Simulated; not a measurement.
# CsCdCl3, a composed functional: a self-consistent calculation at fixed positions

Program: an electronic-structure code (development build), plane waves with its own PAW datasets. The cell is disordered. It was generated, and needn't be a real material.

## Input

Lengths are in Å, energies in eV and positions fractional. Keys for the starting density, mixing and convergence are left out.

```yaml
crystal:
  lattice:
    - [6.843454, 1.829792, 0.852091]
    - [-0.359155, 4.322645, -1.410491]
    - [1.126774, 0.072357, 5.211006]
  atoms:
    - { symbol: Cs, position: [0.958365, 0.540776, 0.686005] }
    - { symbol: Cd, position: [0.462595, 0.878879, 0.428849] }
    - { symbol: Cl, position: [0.342691, 0.221302, 0.009599] }
    - { symbol: Cl, position: [0.190363, 0.803913, 0.15412] }
    - { symbol: Cl, position: [0.725091, 0.276303, 0.219629] }
kpoints:
  mp_grid: { grid: [3, 4, 4], shift: [0.0, 0.0, 0.5] }
magnetization:
  spin_polarized: false
scf:
  occupations: { method: fermi_dirac }
  lower_state_search: "off"
hamiltonian:
  pseudopotentials: { kind: paw }
  xc:
    exchange: { pbe: { weight: 1.0, kappa: 1.094, mu: 0.1332 } }
    correlation: lda
basis:
  ecutwfc: 420
```

## Result

- Free energy: -17131.4006 eV per cell, -3426.2801 eV per atom (its zero depends on the PAW datasets)
- Energy extrapolated to zero smearing: -17131.3474 eV per cell
- Valence electrons: 50
- k-points at the start of the run: 24
- Spin: not polarised

Electrons near each atom are the smooth valence density's integral over a sphere (radii in Å: Cs 1.40, Cd 1.40, Cl 1.28). The spheres may overlap, only waves up to 11 Å⁻¹ are summed, and the values aren't ionic charges.

| Atom | Electrons |
|---|---|
| Cs 1 | 6.71 |
| Cd 2 | 18.48 |
| Cl 3 | 6.20 |
| Cl 4 | 6.23 |
| Cl 5 | 6.18 |

Long-wave Fourier components of the smooth valence density, as its integral over the cell times exp(-iG·r), in electrons:

| h k l | d, Å | Re | Im |
|---|---|---|---|
| 1 0 0 | 6.530 | -13.0 | -7.16 |
| 1 0 1 | 4.775 | 8.33 | 7.84 |
| 0 0 1 | 4.686 | -7.66 | -12.2 |
| 0 1 0 | 4.199 | 8.50 | 7.03 |
| 1 1 0 | 4.029 | -7.96 | -11.2 |
| 0 1 -1 | 3.936 | -9.17 | -3.61 |
| 1 -1 1 | 3.504 | 14.4 | -1.83 |
| 2 0 1 | 3.350 | -19.0 | -0.91 |
| 2 0 0 | 3.265 | 7.61 | 7.85 |
| 1 0 -1 | 3.260 | 11.2 | -10.5 |
| 1 1 -1 | 3.252 | 12.6 | 19.2 |
| 1 -1 0 | 3.183 | -18.8 | -1.13 |
| 2 1 0 | 2.970 | 5.34 | 14.0 |
| 1 1 1 | 2.890 | 2.31 | 5.95 |

This state isn't known to be the ground state.
